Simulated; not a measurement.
# Sn2P2Zn2, a composed functional: a self-consistent calculation at fixed positions

Program: an electronic-structure code (development build), plane waves with its own PAW datasets. The cell is a known structure type with other elements put in, at an estimated volume, with no exact symmetry. It was generated, and needn't be a real material.

## Input

Lengths are in Å, energies in eV and positions fractional. Keys for the starting density, mixing and convergence are left out.

```yaml
crystal:
  lattice:
    - [2.12748952, 3.59385502, -0.04258441]
    - [-2.15460871, 3.60951245, -0.01038056]
    - [-0.0674581, -0.06405531, 8.81787889]
  atoms:
    - { symbol: Sn, position: [0.344379, 0.341324, 0.258729] }
    - { symbol: Sn, position: [0.621771, 0.706486, 0.750948] }
    - { symbol: P, position: [0.018305, 0.98083, 0.999393] }
    - { symbol: P, position: [0.010207, 0.008302, 0.496292] }
    - { symbol: Zn, position: [0.296561, 0.354224, 0.74873] }
    - { symbol: Zn, position: [0.641292, 0.713982, 0.255575] }
kpoints:
  mp_grid: { grid: [5, 5, 2], shift: [0.0, 0.0, 0.5] }
magnetization:
  spin_polarized: false
scf:
  occupations: { method: fermi_dirac }
  lower_state_search: "off"
hamiltonian:
  pseudopotentials: { kind: paw }
  xc: { exchange: rpbe, correlation: lyp }
basis:
  ecutwfc: 420
```

## Result

- Free energy: -20222.5720 eV per cell, -3370.4287 eV per atom (its zero depends on the PAW datasets)
- Energy extrapolated to zero smearing: -20222.5121 eV per cell
- Valence electrons: 62
- k-points at the start of the run: 25
- Spin: not polarised

Electrons near each atom are the smooth valence density's integral over a sphere (radii in Å: Sn 1.40, P 1.39, Zn 1.40). The spheres may overlap, only waves up to 11 Å⁻¹ are summed, and the values aren't ionic charges.

| Atom | Electrons |
|---|---|
| Sn 1 | 12.37 |
| Sn 2 | 12.37 |
| P 3 | 4.02 |
| P 4 | 4.05 |
| Zn 5 | 11.47 |
| Zn 6 | 11.49 |

Long-wave Fourier components of the smooth valence density, as its integral over the cell times exp(-iG·r), in electrons:

| h k l | d, Å | Re | Im |
|---|---|---|---|
| 0 0 1 | 8.816 | -1.11 | -0.06 |
| 0 0 2 | 4.408 | -34.6 | 1.99 |
| 0 1 0 | 3.693 | -10.4 | 3.03 |
| 1 0 0 | 3.668 | -15.6 | -3.43 |
| 1 1 0 | 3.601 | -14.2 | 0.29 |
| 0 1 1 | 3.413 | 0.03 | -0.46 |
| 1 0 -1 | 3.412 | -1.44 | -1.41 |
| 0 1 -1 | 3.399 | 0.64 | 1.66 |
| 1 0 1 | 3.362 | 2.36 | 1.72 |
| 1 1 -1 | 3.351 | -1.28 | 0.44 |
| 1 1 1 | 3.317 | 2.04 | -0.52 |
| 0 0 3 | 2.939 | 2.25 | -0.26 |
| 1 0 -2 | 2.849 | 20.4 | 3.03 |
| 0 1 2 | 2.839 | 16.0 | -2.79 |

This state isn't known to be the ground state.
